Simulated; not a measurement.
# Li3PrHg2, r2SCAN: a self-consistent calculation at fixed positions

Program: an electronic-structure code (development build), plane waves with its own PAW datasets. The cell is a known structure type with other elements put in, at an estimated volume. It was generated, and needn't be a real material.

## Input

Lengths are in Å, energies in eV and positions fractional. Keys for the starting density, mixing and convergence are left out.

```yaml
crystal:
  lattice:
    - [2.296763, 3.978106, 0.0]
    - [-2.296763, 3.978106, 0.0]
    - [0.0, 0.0, 7.317634]
  atoms:
    - { symbol: Li, position: [0.3333, 0.3334, 0.644] }
    - { symbol: Li, position: [0.6667, 0.6666, 0.356] }
    - { symbol: Li, position: [0.0, 0.0, 0.5] }
    - { symbol: Pr, position: [0.0, 0.0, 0.0] }
    - { symbol: Hg, position: [0.3333, 0.3334, 0.25219] }
    - { symbol: Hg, position: [0.6667, 0.6666, 0.74781] }
kpoints:
  mp_grid: { grid: [5, 5, 3], shift: [0.0, 0.0, 0.5] }
magnetization:
  spin_polarized: false
scf:
  occupations: { method: methfessel_paxton, width: 0.028 }
hamiltonian:
  pseudopotentials: { kind: paw }
  xc: r2scan
basis:
  ecutwfc: 500
```

## Result

- Free energy: -35219.8923 eV per cell, -5869.9821 eV per atom (its zero depends on the PAW datasets)
- Energy extrapolated to zero smearing: -35219.8916 eV per cell
- Valence electrons: 62
- k-points at the start of the run: 24
- Spin: not polarised

Electrons near each atom are the smooth valence density's integral over a sphere (radii in Å: Li 1.40, Pr 1.40, Hg 1.40). The spheres may overlap, only waves up to 11 Å⁻¹ are summed, and the values aren't ionic charges.

| Atom | Electrons |
|---|---|
| Li 1 | 2.70 |
| Li 2 | 2.70 |
| Li 3 | 2.55 |
| Pr 4 | 10.31 |
| Hg 5 | 18.67 |
| Hg 6 | 18.67 |

Long-wave Fourier components of the smooth valence density, as its integral over the cell times exp(-iG·r), in electrons:

| h k l | d, Å | Re | Im |
|---|---|---|---|
| 0 0 1 | 7.318 | 4.50 | 0.00 |
| 0 1 0 | 3.978 | -7.53 | 0.00 |
| 1 0 0 | 3.978 | -7.52 | 0.00 |
| 1 1 0 | 3.978 | -7.52 | 0.00 |
| 0 0 2 | 3.659 | -20.7 | 0.00 |
| 0 1 1 | 3.495 | -15.4 | 0.00 |
| 0 1 -1 | 3.495 | 27.6 | 0.00 |
| 1 0 1 | 3.495 | -15.4 | 0.00 |
| 1 0 -1 | 3.495 | 27.6 | 0.00 |
| 1 1 1 | 3.495 | 27.6 | 0.00 |
| 1 1 -1 | 3.495 | -15.4 | 0.00 |
| 0 1 2 | 2.693 | 15.8 | 0.00 |
| 0 1 -2 | 2.693 | 20.5 | 0.00 |
| 1 0 2 | 2.693 | 15.8 | 0.00 |

This state isn't known to be the ground state.
